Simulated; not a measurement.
# Ag4Hg2S4, BLYP: a self-consistent calculation at fixed positions

Program: an electronic-structure code (development build), plane waves with its own PAW datasets. The cell is strained, with displaced atoms. It was generated, and needn't be a real material.

## Input

Lengths are in Å, energies in eV and positions fractional. Keys for the starting density, mixing and convergence are left out.

```yaml
crystal:
  lattice:
    - [4.028189, -0.07194, 0.025138]
    - [-0.142565, 7.833566, -0.052905]
    - [-1.892812, -0.007065, 6.373174]
  atoms:
    - { symbol: Ag, position: [0.610313, 0.144476, 0.402262] }
    - { symbol: Ag, position: [0.399295, 0.65355, 0.094842] }
    - { symbol: Ag, position: [0.411279, 0.900345, 0.612841] }
    - { symbol: Ag, position: [0.59513, 0.353763, 0.91153] }
    - { symbol: Hg, position: [0.020336, 0.018944, 0.002425] }
    - { symbol: Hg, position: [0.003366, 0.511155, 0.501386] }
    - { symbol: S, position: [0.208846, 0.365991, 0.237712] }
    - { symbol: S, position: [0.77788, 0.860822, 0.264669] }
    - { symbol: S, position: [0.786265, 0.638465, 0.72751] }
    - { symbol: S, position: [0.253336, 0.135875, 0.733579] }
kpoints:
  mp_grid: { grid: [5, 3, 3], shift: [0.5, 0.0, 0.5] }
magnetization:
  spin_polarized: false
scf:
  occupations: { method: gaussian, width: 0.029 }
  lower_state_search: "off"
hamiltonian:
  pseudopotentials: { kind: paw }
  xc: blyp
basis:
  ecutwfc: 420
```

## Result

- Free energy: -61729.8739 eV per cell, -6172.9874 eV per atom (its zero depends on the PAW datasets)
- Energy extrapolated to zero smearing: -61729.8739 eV per cell
- Valence electrons: 140
- k-points at the start of the run: 23
- Spin: not polarised

Electrons near each atom are the smooth valence density's integral over a sphere (radii in Å: Ag 1.40, Hg 1.40, S 1.32). The spheres may overlap, only waves up to 11 Å⁻¹ are summed, and the values aren't ionic charges.

| Atom | Electrons |
|---|---|
| Ag 1 | 18.07 |
| Ag 2 | 18.11 |
| Ag 3 | 18.22 |
| Ag 4 | 18.11 |
| Hg 5 | 18.60 |
| Hg 6 | 18.77 |
| S 7 | 5.36 |
| S 8 | 5.39 |
| S 9 | 5.47 |
| S 10 | 5.63 |

Long-wave Fourier components of the smooth valence density, as its integral over the cell times exp(-iG·r), in electrons:

| h k l | d, Å | Re | Im |
|---|---|---|---|
| 0 1 0 | 7.829 | 4.27 | -3.82 |
| 0 0 1 | 6.385 | 0.44 | 0.54 |
| 0 1 -1 | 4.979 | -2.19 | -3.06 |
| 0 1 1 | 4.917 | -0.71 | 2.03 |
| 0 2 0 | 3.915 | 19.0 | -5.47 |
| 1 0 0 | 3.866 | -15.8 | -0.99 |
| 1 0 -1 | 3.812 | -2.95 | -1.97 |
| 1 -1 0 | 3.521 | -18.0 | -3.31 |
| 1 -1 -1 | 3.468 | 27.1 | 3.81 |
| 1 1 0 | 3.415 | 10.7 | -0.82 |
| 1 1 -1 | 3.387 | 34.2 | -1.19 |
| 0 2 -1 | 3.357 | 10.1 | -4.34 |
| 0 2 1 | 3.318 | -25.4 | 6.31 |
| 0 0 2 | 3.192 | 31.9 | -2.98 |

This state isn't known to be the ground state.
